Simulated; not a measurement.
# PbDyBi, r2SCAN: a self-consistent calculation at fixed positions

Program: an electronic-structure code (development build), plane waves with its own PAW datasets. The cell is a known structure type with other elements put in, then strained and with its atoms displaced. It was generated, and needn't be a real material.

## Input

Lengths are in Å, energies in eV and positions fractional. Keys for the starting density, mixing and convergence are left out.

```yaml
crystal:
  lattice:
    - [-0.001867, 3.613118, 3.626454]
    - [3.642927, -0.00841, 3.632997]
    - [3.643177, 3.619911, -0.00866]
  atoms:
    - { symbol: Pb, position: [0.015944, 0.96332, 0.001754] }
    - { symbol: Dy, position: [0.511363, 0.484137, 0.475719], spin: 5.0 }
    - { symbol: Bi, position: [0.266048, 0.234873, 0.305326] }
kpoints:
  mp_grid: { grid: [4, 4, 4], shift: [0.0, 0.0, 0.5] }
magnetization:
  spin_polarized: true
scf:
  occupations: { method: fermi_dirac }
hamiltonian:
  pseudopotentials: { kind: paw }
  xc: r2scan
basis:
  ecutwfc: 500
```

## Result

- Free energy: -34950.4514 eV per cell, -11650.1505 eV per atom (its zero depends on the PAW datasets)
- Energy extrapolated to zero smearing: -34950.3756 eV per cell
- Valence electrons: 49
- k-points at the start of the run: 32
- Spin: collinear
- Total spin moment of the cell: about 4.7 μB

Electrons near each atom are the smooth valence density's integral over a sphere (radii in Å: Pb 1.40, Dy 1.40, Bi 1.40). The spheres may overlap, only waves up to 11 Å⁻¹ are summed, and the values aren't ionic charges. The spin moments are the program's own, from other spheres that don't overlap.

| Atom | Electrons | Spin moment, μB |
|---|---|---|
| Pb 1 | 12.10 | 0.00 |
| Dy 2 | 17.83 | 4.52 |
| Bi 3 | 13.11 | 0.01 |

Long-wave Fourier components of the smooth valence density, as its integral over the cell times exp(-iG·r), in electrons:

| h k l | d, Å | Re | Im |
|---|---|---|---|
| 0 0 1 | 4.201 | -8.79 | -12.4 |
| 0 1 0 | 4.201 | -4.50 | -9.80 |
| 1 0 0 | 4.190 | -6.40 | -10.4 |
| 1 1 1 | 4.188 | -1.51 | 8.30 |
| 0 1 1 | 3.644 | 13.2 | 7.92 |
| 1 1 0 | 3.634 | 13.5 | 1.63 |
| 1 0 1 | 3.621 | 14.4 | 4.33 |
| 1 0 -1 | 2.574 | 23.7 | -1.45 |
| 1 2 1 | 2.572 | 22.9 | 3.55 |
| 0 1 -1 | 2.570 | 23.3 | 3.72 |
| 1 -1 0 | 2.569 | 23.4 | -5.21 |
| 1 1 2 | 2.568 | 21.8 | 0.13 |
| 2 1 1 | 2.560 | 23.1 | -1.51 |
| 0 1 2 | 2.196 | -1.15 | 1.36 |

This state isn't known to be the ground state. An open f shell has many self-consistent states, and a run often ends in a higher one.
